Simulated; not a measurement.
# Cd2Be2As2, r2SCAN: a self-consistent calculation at fixed positions

Program: an electronic-structure code (development build), plane waves with its own PAW datasets. The cell is a known structure type with other elements put in, then strained and with its atoms displaced. It was generated, and needn't be a real material.

## Input

Lengths are in Å, energies in eV and positions fractional. Keys for the starting density, mixing and convergence are left out.

```yaml
crystal:
  lattice:
    - [4.001138, 0.042296, -0.020042]
    - [-1.963939, 3.432226, -0.013088]
    - [-0.046946, -0.062505, 9.215633]
  atoms:
    - { symbol: Cd, position: [0.072137, 0.991454, 0.00204] }
    - { symbol: Cd, position: [0.951191, 0.932502, 0.510552] }
    - { symbol: Be, position: [0.338569, 0.670524, 0.748226] }
    - { symbol: Be, position: [0.63732, 0.298745, 0.254358] }
    - { symbol: As, position: [0.308816, 0.614957, 0.236833] }
    - { symbol: As, position: [0.664726, 0.387789, 0.7393] }
kpoints:
  mp_grid: { grid: [5, 5, 2], shift: [0.5, 0.5, 0.5] }
magnetization:
  spin_polarized: false
scf:
  occupations: { method: fermi_dirac }
  lower_state_search: "off"
hamiltonian:
  pseudopotentials: { kind: paw }
  xc: r2scan
basis:
  ecutwfc: 500
```

## Result

- Free energy: -26451.2651 eV per cell, -4408.5442 eV per atom (its zero depends on the PAW datasets)
- Energy extrapolated to zero smearing: -26451.2290 eV per cell
- Valence electrons: 74
- k-points at the start of the run: 25
- Spin: not polarised

Electrons near each atom are the smooth valence density's integral over a sphere (radii in Å: Cd 1.40, Be 1.31, As 1.40). The spheres may overlap, only waves up to 11 Å⁻¹ are summed, and the values aren't ionic charges.

| Atom | Electrons |
|---|---|
| Cd 1 | 18.57 |
| Cd 2 | 18.57 |
| Be 3 | 1.80 |
| Be 4 | 1.73 |
| As 5 | 14.11 |
| As 6 | 14.16 |

Long-wave Fourier components of the smooth valence density, as its integral over the cell times exp(-iG·r), in electrons:

| h k l | d, Å | Re | Im |
|---|---|---|---|
| 0 0 1 | 9.215 | 0.20 | 1.02 |
| 0 0 2 | 4.607 | 6.10 | -6.29 |
| 1 0 0 | 3.494 | 16.8 | -2.90 |
| 0 1 0 | 3.453 | 10.8 | 6.92 |
| 1 -1 0 | 3.430 | 20.9 | -9.31 |
| 1 0 -1 | 3.283 | 17.8 | -11.2 |
| 1 0 1 | 3.250 | -19.0 | -12.7 |
| 0 1 -1 | 3.247 | -11.2 | -4.44 |
| 0 1 1 | 3.219 | 13.4 | -3.55 |
| 1 -1 -1 | 3.217 | -21.1 | -6.33 |
| 1 -1 1 | 3.213 | 17.4 | -1.00 |
| 0 0 3 | 3.072 | -0.14 | 2.08 |
| 1 0 -2 | 2.805 | 32.5 | -0.45 |
| 0 1 -2 | 2.781 | 37.9 | 5.53 |

This state isn't known to be the ground state.
